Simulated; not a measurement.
# Li4Hg4, BLYP: a self-consistent calculation at fixed positions

Program: an electronic-structure code (development build), plane waves with its own PAW datasets. The cell is a crystal's, with a point defect. It was generated, and needn't be a real material.

## Input

Lengths are in Å, energies in eV and positions fractional. Keys for the starting density, mixing and convergence are left out.

```yaml
crystal:
  lattice:
    - [3.386323, -0.09879, -3.334957]
    - [-0.111759, 6.751001, 0.085822]
    - [3.353008, -0.012969, 3.301642]
  atoms:
    - { symbol: Li, position: [0.062094, 0.263398, 0.541727] }
    - { symbol: Li, position: [0.973298, 0.741201, 0.47238] }
    - { symbol: Li, position: [0.475979, 0.248808, 0.012129] }
    - { symbol: Hg, position: [0.434756, 0.728221, 0.998306] }
    - { symbol: Li, position: [0.016788, 0.012145, 0.00732] }
    - { symbol: Hg, position: [0.996445, 0.522122, 0.934906] }
    - { symbol: Hg, position: [0.498845, 0.006131, 0.500527] }
    - { symbol: Hg, position: [0.513462, 0.513029, 0.500701] }
kpoints:
  mp_grid: { grid: [4, 3, 4], shift: [0.0, 0.5, 0.5] }
magnetization:
  spin_polarized: false
scf:
  occupations: { method: fermi_dirac }
  lower_state_search: "off"
hamiltonian:
  pseudopotentials: { kind: paw }
  xc: blyp
basis:
  ecutwfc: 420
```

## Result

- Free energy: -56184.2067 eV per cell, -7023.0258 eV per atom (its zero depends on the PAW datasets)
- Energy extrapolated to zero smearing: -56184.1552 eV per cell
- Valence electrons: 92
- k-points at the start of the run: 24
- Spin: not polarised

Electrons near each atom are the smooth valence density's integral over a sphere (radii in Å: Li 1.40, Hg 1.40). The spheres may overlap, only waves up to 11 Å⁻¹ are summed, and the values aren't ionic charges.

| Atom | Electrons |
|---|---|
| Li 1 | 2.74 |
| Li 2 | 2.71 |
| Li 3 | 2.60 |
| Hg 4 | 18.81 |
| Li 5 | 2.52 |
| Hg 6 | 18.77 |
| Hg 7 | 18.61 |
| Hg 8 | 18.70 |

Long-wave Fourier components of the smooth valence density, as its integral over the cell times exp(-iG·r), in electrons:

| h k l | d, Å | Re | Im |
|---|---|---|---|
| 0 1 0 | 6.747 | -18.0 | 18.3 |
| 1 0 0 | 4.749 | -26.9 | -5.98 |
| 0 0 1 | 4.705 | -1.31 | 6.71 |
| 1 -1 0 | 3.961 | -15.6 | 9.08 |
| 0 1 -1 | 3.868 | -13.0 | 19.8 |
| 0 1 1 | 3.850 | -13.4 | 7.70 |
| 1 1 0 | 3.810 | -6.94 | -11.0 |
| 0 2 0 | 3.373 | 23.2 | -10.9 |
| 1 0 1 | 3.368 | 23.8 | -0.89 |
| 1 0 -1 | 3.317 | 23.2 | -11.6 |
| 1 -1 1 | 3.054 | -13.9 | 4.20 |
| 1 -1 -1 | 3.007 | -13.2 | 14.1 |
| 1 1 1 | 2.975 | -1.58 | -11.4 |
| 1 1 -1 | 2.947 | -2.39 | -1.29 |

This state isn't known to be the ground state.
